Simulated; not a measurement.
# Na4Ge2As4, PBE: a self-consistent calculation at fixed positions

Program: an electronic-structure code (development build), plane waves with its own PAW datasets. The cell is a known structure type with other elements put in, then strained and with its atoms displaced. It was generated, and needn't be a real material.

## Input

Lengths are in Å, energies in eV and positions fractional. Keys for the starting density, mixing and convergence are left out.

```yaml
crystal:
  lattice:
    - [-0.030224, 0.031218, 6.013947]
    - [6.402325, -3.588877, 2.957757]
    - [6.465201, 3.650765, -3.02147]
  atoms:
    - { symbol: Na, position: [0.339079, 0.014054, 0.719111] }
    - { symbol: Na, position: [0.668287, 0.98394, 0.314837] }
    - { symbol: Na, position: [0.164486, 0.69749, 0.019737] }
    - { symbol: Na, position: [0.866973, 0.30039, 0.990599] }
    - { symbol: Ge, position: [0.256857, 0.493276, 0.508087] }
    - { symbol: Ge, position: [0.765638, 0.477573, 0.501424] }
    - { symbol: As, position: [0.328702, 0.776584, 0.424953] }
    - { symbol: As, position: [0.702321, 0.213059, 0.588543] }
    - { symbol: As, position: [0.172782, 0.43275, 0.748153] }
    - { symbol: As, position: [0.85111, 0.5651, 0.234293] }
kpoints:
  mp_grid: { grid: [4, 3, 3], shift: [0.0, 0.5, 0.0] }
magnetization:
  spin_polarized: false
scf:
  occupations: { method: fermi_dirac }
  lower_state_search: "off"
hamiltonian:
  pseudopotentials: { kind: paw }
  xc: pbe
basis:
  ecutwfc: 420
```

## Result

- Free energy: -33960.8776 eV per cell, -3396.0878 eV per atom (its zero depends on the PAW datasets)
- Energy extrapolated to zero smearing: -33960.8652 eV per cell
- Valence electrons: 124
- k-points at the start of the run: 19
- Spin: not polarised

Electrons near each atom are the smooth valence density's integral over a sphere (radii in Å: Na 1.40, Ge 1.40, As 1.40). The spheres may overlap, only waves up to 11 Å⁻¹ are summed, and the values aren't ionic charges.

| Atom | Electrons |
|---|---|
| Na 1 | 8.16 |
| Na 2 | 8.14 |
| Na 3 | 8.12 |
| Na 4 | 8.13 |
| Ge 5 | 13.53 |
| Ge 6 | 13.43 |
| As 7 | 14.11 |
| As 8 | 14.27 |
| As 9 | 14.44 |
| As 10 | 14.24 |

Long-wave Fourier components of the smooth valence density, as its integral over the cell times exp(-iG·r), in electrons:

| h k l | d, Å | Re | Im |
|---|---|---|---|
| 0 1 1 | 6.433 | 36.5 | 2.50 |
| 0 0 1 | 6.355 | -36.4 | 1.80 |
| 0 1 0 | 6.304 | -33.5 | -2.20 |
| 1 0 -1 | 5.469 | -1.96 | 0.17 |
| 1 1 0 | 5.427 | 0.22 | -0.63 |
| 1 0 0 | 4.657 | 5.55 | -0.80 |
| 1 1 -1 | 4.611 | 0.39 | -2.63 |
| 1 -1 -1 | 3.775 | 18.4 | -4.81 |
| 1 0 -2 | 3.772 | -11.8 | 5.02 |
| 1 1 1 | 3.769 | -14.9 | -0.19 |
| 1 2 0 | 3.724 | 14.4 | -0.82 |
| 0 1 2 | 3.709 | -30.5 | 5.40 |
| 0 2 1 | 3.679 | -27.8 | -3.41 |
| 0 1 -1 | 3.635 | -14.8 | 1.11 |

This state isn't known to be the ground state.
